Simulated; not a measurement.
# S4Li2Nb2, a composed functional: a self-consistent calculation at fixed positions

Program: an electronic-structure code (development build), plane waves with its own PAW datasets. The cell is strained, with displaced atoms. It was generated, and needn't be a real material.

## Input

Lengths are in Å, energies in eV and positions fractional. Keys for the starting density, mixing and convergence are left out.

```yaml
crystal:
  lattice:
    - [1.629336, 2.849611, -0.005268]
    - [-1.642438, 2.857175, -0.014921]
    - [0.037385, -0.045141, 12.702905]
  atoms:
    - { symbol: S, position: [0.255855, 0.434698, 0.118301] }
    - { symbol: S, position: [0.601816, 0.71421, 0.622493] }
    - { symbol: S, position: [0.387443, 0.294168, 0.368249] }
    - { symbol: S, position: [0.746025, 0.642809, 0.869638] }
    - { symbol: Li, position: [0.046673, 0.986247, 0.001204] }
    - { symbol: Li, position: [0.912005, 0.066021, 0.492264] }
    - { symbol: Nb, position: [0.064317, 0.982909, 0.264284] }
    - { symbol: Nb, position: [0.935395, 0.067646, 0.750227] }
kpoints:
  mp_grid: { grid: [4, 4, 1], shift: [0, 0, 0] }
magnetization:
  spin_polarized: false
scf:
  occupations: { method: fermi_dirac }
hamiltonian:
  pseudopotentials: { kind: paw }
  xc: { exchange: pbe, correlation: pbe, exx: { coeff: 0.4 } }
basis:
  ecutwfc: 420
```

## Result

The hybrid ran on the mesh above. Its free energy and density were then corrected to a 6×6×2 mesh, by adding the change that a PBE run showed between the two meshes.

- Free energy: -13141.9217 eV per cell, -1642.7402 eV per atom (its zero depends on the PAW datasets)
- Valence electrons: 56
- k-points at the start of the run: 10
- Spin: not polarised

Electrons near each atom are the smooth valence density's integral over a sphere (radii in Å: S 1.32, Li 1.40, Nb 1.40). The spheres may overlap, only waves up to 11 Å⁻¹ are summed, and the values aren't ionic charges.

| Atom | Electrons |
|---|---|
| S 1 | 5.49 |
| S 2 | 5.59 |
| S 3 | 5.93 |
| S 4 | 5.74 |
| Li 5 | 3.13 |
| Li 6 | 3.15 |
| Nb 7 | 11.64 |
| Nb 8 | 11.59 |

Long-wave Fourier components of the smooth valence density, as the integral over the cell of the density times exp(-iG·r), in electrons:

| h k l | d, Å | Re | Im |
|---|---|---|---|
| 0 0 1 | 12.703 | -0.94 | -0.02 |
| 0 0 2 | 6.351 | -16.8 | 2.13 |
| 0 0 3 | 4.234 | 2.70 | -0.84 |
| 0 0 4 | 3.176 | 6.04 | -3.86 |
| 1 1 0 | 2.853 | 11.3 | -1.39 |
| 0 1 0 | 2.844 | 10.5 | -1.54 |
| 1 0 0 | 2.833 | 11.0 | 0.33 |
| 1 1 -1 | 2.788 | -4.96 | 0.65 |
| 0 1 -1 | 2.780 | -0.25 | 1.43 |
| 1 1 1 | 2.780 | 2.78 | -0.29 |
| 0 1 1 | 2.770 | -4.08 | 1.20 |
| 1 0 1 | 2.766 | -7.87 | -1.34 |
| 1 0 -1 | 2.764 | 12.1 | -1.27 |
| 1 1 -2 | 2.610 | -7.18 | 1.34 |

This state isn't known to be the ground state.
